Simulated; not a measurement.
# Cd6Pr2P5N, PBE: a self-consistent calculation at fixed positions

Program: an electronic-structure code (development build), plane waves with its own PAW datasets. The cell is a crystal's, with a point defect. It was generated, and needn't be a real material.

## Input

Lengths are in Å, energies in eV and positions fractional. Keys for the starting density, mixing and convergence are left out.

```yaml
crystal:
  lattice:
    - [4.128406, 0.00359, -0.024076]
    - [-2.061094, 3.651812, 0.093401]
    - [-0.117962, 0.46032, 20.871289]
  atoms:
    - { symbol: Cd, position: [0.353395, 0.681816, 0.125225] }
    - { symbol: Cd, position: [0.671089, 0.340148, 0.625527] }
    - { symbol: Cd, position: [0.341103, 0.716733, 0.371737] }
    - { symbol: Cd, position: [0.648708, 0.335954, 0.874146] }
    - { symbol: Pr, position: [0.014322, 0.016266, 0.002962] }
    - { symbol: Pr, position: [0.998507, 0.020424, 0.494801] }
    - { symbol: P, position: [0.367524, 0.712794, 0.574648] }
    - { symbol: P, position: [0.688235, 0.338113, 0.079363] }
    - { symbol: P, position: [0.362363, 0.706911, 0.925764] }
    - { symbol: P, position: [0.677974, 0.358288, 0.421018] }
    - { symbol: Cd, position: [0.321204, 0.643431, 0.738718] }
    - { symbol: Cd, position: [0.694155, 0.325441, 0.24232] }
    - { symbol: "N", position: [0.332768, 0.661372, 0.247431] }
    - { symbol: P, position: [0.652083, 0.315499, 0.751512] }
kpoints:
  mp_grid: { grid: [5, 5, 1], shift: [0.5, 0.0, 0.0] }
magnetization:
  spin_polarized: false
scf:
  occupations: { method: fermi_dirac }
  lower_state_search: "off"
hamiltonian:
  pseudopotentials: { kind: paw }
  xc: pbe
basis:
  ecutwfc: 420
```

## Result

- Free energy: -67561.8907 eV per cell, -4825.8493 eV per atom (its zero depends on the PAW datasets)
- Energy extrapolated to zero smearing: -67561.4152 eV per cell
- Valence electrons: 176
- k-points at the start of the run: 13
- Spin: not polarised

Electrons near each atom are the smooth valence density's integral over a sphere (radii in Å: Cd 1.40, Pr 1.40, P 1.39, N 1.02). The spheres may overlap, only waves up to 11 Å⁻¹ are summed, and the values aren't ionic charges.

| Atom | Electrons |
|---|---|
| Cd 1 | 18.76 |
| Cd 2 | 18.78 |
| Cd 3 | 18.71 |
| Cd 4 | 18.79 |
| Pr 5 | 10.47 |
| Pr 6 | 10.48 |
| P 7 | 4.58 |
| P 8 | 4.62 |
| P 9 | 4.59 |
| P 10 | 4.62 |
| Cd 11 | 18.97 |
| Cd 12 | 18.60 |
| N 13 | 4.48 |
| P 14 | 4.77 |

Long-wave Fourier components of the smooth valence density, as its integral over the cell times exp(-iG·r), in electrons:

| h k l | d, Å | Re | Im |
|---|---|---|---|
| 0 0 1 | 20.855 | -0.07 | -1.19 |
| 0 0 2 | 10.427 | -14.5 | -4.34 |
| 0 0 3 | 6.952 | 1.54 | -0.42 |
| 0 0 4 | 5.214 | -13.2 | 7.38 |
| 0 0 5 | 4.171 | -2.18 | -2.44 |
| 0 1 0 | 3.651 | -34.7 | 1.39 |
| 0 1 1 | 3.624 | 13.1 | -7.55 |
| 1 0 0 | 3.597 | -39.6 | 0.23 |
| 1 -1 0 | 3.590 | -42.0 | 1.47 |
| 0 1 -1 | 3.570 | -16.1 | 3.35 |
| 1 -1 -1 | 3.557 | -10.1 | -7.66 |
| 1 0 1 | 3.551 | -11.1 | -0.44 |
| 1 0 -1 | 3.538 | 7.72 | 1.19 |
| 1 -1 1 | 3.520 | 16.2 | 6.48 |

This state isn't known to be the ground state.
